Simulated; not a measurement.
# Re2O4, r2SCAN +U with spin-orbit coupling: a self-consistent calculation at fixed positions

Program: an electronic-structure code (development build), plane waves with its own PAW datasets. The cell is a known structure type with other elements put in, at an estimated volume. It was generated, and needn't be a real material.

## Input

Lengths are in Å, energies in eV and positions fractional. Keys for the starting density, mixing and convergence are left out.

```yaml
crystal:
  lattice:
    - [4.59995964, 0.0, 0.0]
    - [0.0, 4.59995964, 0.0]
    - [0.0, 0.0, 3.02379118]
  atoms:
    - { symbol: Re, position: [0.0, 0.0, 0.0] }
    - { symbol: Re, position: [0.5, 0.5, 0.5] }
    - { symbol: O, position: [0.304, 0.304, 0.0] }
    - { symbol: O, position: [0.696, 0.696, 0.0] }
    - { symbol: O, position: [0.804, 0.196, 0.5] }
    - { symbol: O, position: [0.196, 0.804, 0.5] }
kpoints:
  mp_grid: { grid: [4, 4, 6], shift: [0.5, 0.5, 0.0] }
magnetization:
  noncollinear: true
  spin_orbit: true
scf:
  occupations: { method: fermi_dirac }
hamiltonian:
  pseudopotentials: { kind: paw_fr }
  xc: r2scan
  hubbard:
    projectors: all-electron-ortho-atomic
    sites: [{ species: Re, l: d, u: 3.5, j: 0.37 }]
basis:
  ecutwfc: 500
```

## Result

- Free energy: -23978.0323 eV per cell, -3996.3387 eV per atom (its zero depends on the PAW datasets)
- Energy extrapolated to zero smearing: -23977.9726 eV per cell
- Valence electrons: 54
- k-points at the start of the run: 12
- Spin: spinor wavefunctions, with every site's spin moment under 0.01 μB

Electrons near each atom are the smooth valence density's integral over a sphere (radii in Å: Re 1.40, O 0.95). The spheres may overlap, only waves up to 11 Å⁻¹ are summed, and the values aren't ionic charges.

| Atom | Electrons |
|---|---|
| Re 1 | 14.35 |
| Re 2 | 14.35 |
| O 3 | 5.89 |
| O 4 | 5.89 |
| O 5 | 5.89 |
| O 6 | 5.89 |

Eigenvalues of the Hubbard occupation matrices (spin and orbital together):

- Re 1 5d: 0.26 0.26 0.33 0.33 0.35 0.35 0.69 0.69 0.90 0.90
- Re 2 5d: 0.26 0.26 0.33 0.33 0.35 0.35 0.69 0.69 0.90 0.90

Long-wave Fourier components of the smooth valence density, as its integral over the cell times exp(-iG·r), in electrons:

| h k l | d, Å | Re | Im |
|---|---|---|---|
| 1 1 0 | 3.253 | 19.5 | 0.00 |
| 1 -1 0 | 3.253 | 19.5 | 0.00 |
| 0 1 1 | 2.527 | 8.13 | 0.00 |
| 0 1 -1 | 2.527 | 8.13 | 0.00 |
| 1 0 1 | 2.527 | 8.13 | 0.00 |
| 1 0 -1 | 2.527 | 8.13 | 0.00 |
| 0 2 0 | 2.300 | 0.56 | 0.00 |
| 2 0 0 | 2.300 | 0.56 | 0.00 |
| 1 1 1 | 2.215 | -12.2 | 0.00 |
| 1 1 -1 | 2.215 | -12.2 | 0.00 |
| 1 -1 1 | 2.215 | 12.2 | 0.00 |
| 1 -1 -1 | 2.215 | 12.2 | 0.00 |
| 1 2 0 | 2.057 | 7.59 | 0.00 |
| 1 -2 0 | 2.057 | -7.59 | 0.00 |

A later search on this cell and these settings reached a state 406 meV per atom lower, so the state above isn't the ground state.
